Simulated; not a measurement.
# Pt2H8Na4, a composed functional: a self-consistent calculation at fixed positions

Program: an electronic-structure code (development build), plane waves with its own PAW datasets. The cell is a known structure type with other elements put in, then strained and with its atoms displaced. It was generated, and needn't be a real material.

## Input

Lengths are in Å, energies in eV and positions fractional. Keys for the starting density, mixing and convergence are left out.

```yaml
crystal:
  lattice:
    - [5.030474, 0.007189, 0.000911]
    - [0.007189, 4.991428, -0.010596]
    - [0.00132, -0.015348, 7.273452]
  atoms:
    - { symbol: Pt, position: [0.987894, 0.016965, 0.999601] }
    - { symbol: Pt, position: [0.493255, 0.484431, 0.493662] }
    - { symbol: H, position: [0.198293, 0.218935, 0.001261] }
    - { symbol: H, position: [0.295078, 0.697128, 0.512278] }
    - { symbol: H, position: [0.806025, 0.792586, 0.986384] }
    - { symbol: H, position: [0.708044, 0.313258, 0.505787] }
    - { symbol: H, position: [0.013905, 0.99604, 0.184936] }
    - { symbol: H, position: [0.497328, 0.492326, 0.703317] }
    - { symbol: H, position: [0.513622, 0.506775, 0.302571] }
    - { symbol: H, position: [0.002383, 0.00708, 0.800289] }
    - { symbol: Na, position: [0.990243, 0.511108, 0.241337] }
    - { symbol: Na, position: [0.013027, 0.49206, 0.7492] }
    - { symbol: Na, position: [0.530236, 0.990438, 0.248934] }
    - { symbol: Na, position: [0.509105, 0.988313, 0.757512] }
kpoints:
  mp_grid: { grid: [4, 4, 3], shift: [0.0, 0.5, 0.5] }
magnetization:
  spin_polarized: false
scf:
  occupations: { method: gaussian, width: 0.0176 }
  lower_state_search: "off"
hamiltonian:
  pseudopotentials: { kind: paw }
  xc: { exchange: r2scan, correlation: pbe }
basis:
  ecutwfc: 500
```

## Result

- Free energy: -31153.8581 eV per cell, -2225.2756 eV per atom (its zero depends on the PAW datasets)
- Energy extrapolated to zero smearing: -31153.8581 eV per cell
- Valence electrons: 80
- k-points at the start of the run: 24
- Spin: not polarised

Electrons near each atom are the smooth valence density's integral over a sphere (radii in Å: Pt 1.40, H 0.66, Na 1.40). The spheres may overlap, only waves up to 11 Å⁻¹ are summed, and the values aren't ionic charges.

| Atom | Electrons |
|---|---|
| Pt 1 | 18.19 |
| Pt 2 | 18.13 |
| H 3 | 0.86 |
| H 4 | 0.86 |
| H 5 | 0.88 |
| H 6 | 0.96 |
| H 7 | 1.00 |
| H 8 | 0.81 |
| H 9 | 0.94 |
| H 10 | 0.88 |
| Na 11 | 8.25 |
| Na 12 | 8.25 |
| Na 13 | 8.25 |
| Na 14 | 8.24 |

Long-wave Fourier components of the smooth valence density, as its integral over the cell times exp(-iG·r), in electrons:

| h k l | d, Å | Re | Im |
|---|---|---|---|
| 0 0 1 | 7.273 | 0.94 | -0.40 |
| 1 0 0 | 5.030 | 0.22 | 2.24 |
| 0 1 0 | 4.991 | -0.26 | -1.92 |
| 1 0 1 | 4.138 | 31.5 | 2.11 |
| 1 0 -1 | 4.137 | 27.5 | 1.14 |
| 0 1 -1 | 4.124 | 28.7 | -0.67 |
| 0 1 1 | 4.107 | 30.1 | 0.44 |
| 0 0 2 | 3.637 | -2.55 | 0.70 |
| 1 1 0 | 3.548 | 0.09 | 2.36 |
| 1 -1 0 | 3.538 | 0.34 | 4.18 |
| 1 1 -1 | 3.192 | -4.14 | -1.41 |
| 1 -1 1 | 3.186 | 0.92 | 2.27 |
| 1 1 1 | 3.186 | -2.68 | -2.25 |
| 1 -1 -1 | 3.178 | 3.19 | 3.35 |

This state isn't known to be the ground state.
